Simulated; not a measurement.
# Os2Ti2O6, r2SCAN: a self-consistent calculation at fixed positions

Program: an electronic-structure code (development build), plane waves with its own PAW datasets. The cell is a known structure type with other elements put in, at an estimated volume. It was generated, and needn't be a real material.

## Input

Lengths are in Å, energies in eV and positions fractional. Keys for the starting density, mixing and convergence are left out.

```yaml
crystal:
  lattice:
    - [5.13860856, 0.0, 0.0]
    - [-2.56930428, 4.45016768, 0.0]
    - [0.0, -2.96677483, 4.7387836]
  atoms:
    - { symbol: Os, position: [0.35689, 0.71378, 0.07067] }
    - { symbol: Os, position: [0.64311, 0.28622, 0.92933] }
    - { symbol: Ti, position: [0.14722, 0.29444, 0.44166] }
    - { symbol: Ti, position: [0.85278, 0.70556, 0.55834] }
    - { symbol: O, position: [0.56415, 0.51491, 0.73488] }
    - { symbol: O, position: [0.21997, 0.78412, 0.73488] }
    - { symbol: O, position: [0.95076, 0.17073, 0.73488] }
    - { symbol: O, position: [0.43585, 0.48509, 0.26512] }
    - { symbol: O, position: [0.78003, 0.21588, 0.26512] }
    - { symbol: O, position: [0.04924, 0.82927, 0.26512] }
kpoints:
  mp_grid: { grid: [4, 5, 4], shift: [0.5, 0.0, 0.5] }
magnetization:
  spin_polarized: false
scf:
  occupations: { method: fermi_dirac }
  lower_state_search: "off"
hamiltonian:
  pseudopotentials: { kind: paw }
  xc: r2scan
basis:
  ecutwfc: 500
```

## Result

- Free energy: -31216.6388 eV per cell, -3121.6639 eV per atom (its zero depends on the PAW datasets)
- Energy extrapolated to zero smearing: -31216.5484 eV per cell
- Valence electrons: 92
- k-points at the start of the run: 40
- Spin: not polarised

Electrons near each atom are the smooth valence density's integral over a sphere (radii in Å: Os 1.40, Ti 1.40, O 0.95). The spheres may overlap, only waves up to 11 Å⁻¹ are summed, and the values aren't ionic charges.

| Atom | Electrons |
|---|---|
| Os 1 | 14.82 |
| Os 2 | 14.82 |
| Ti 3 | 11.92 |
| Ti 4 | 11.92 |
| O 5 | 5.79 |
| O 6 | 5.79 |
| O 7 | 5.79 |
| O 8 | 5.79 |
| O 9 | 5.79 |
| O 10 | 5.79 |

Long-wave Fourier components of the smooth valence density, as its integral over the cell times exp(-iG·r), in electrons:

| h k l | d, Å | Re | Im |
|---|---|---|---|
| 0 0 1 | 4.739 | 1.88 | 0.00 |
| 0 1 -1 | 4.247 | -1.63 | 0.00 |
| 1 0 0 | 4.247 | -1.63 | 0.00 |
| 1 -1 0 | 4.247 | -1.63 | 0.00 |
| 0 1 0 | 3.772 | -12.5 | 0.00 |
| 1 0 -1 | 3.772 | -12.5 | 0.00 |
| 1 -1 1 | 3.772 | -12.5 | 0.00 |
| 0 1 -2 | 2.777 | -24.2 | 0.00 |
| 1 0 1 | 2.777 | -24.2 | 0.00 |
| 1 -1 -1 | 2.777 | -24.2 | 0.00 |
| 1 1 -1 | 2.569 | 16.5 | 0.00 |
| 1 -2 1 | 2.569 | 16.5 | 0.00 |
| 2 -1 0 | 2.569 | 16.5 | 0.00 |
| 0 1 1 | 2.396 | 0.71 | 0.00 |

This state isn't known to be the ground state.
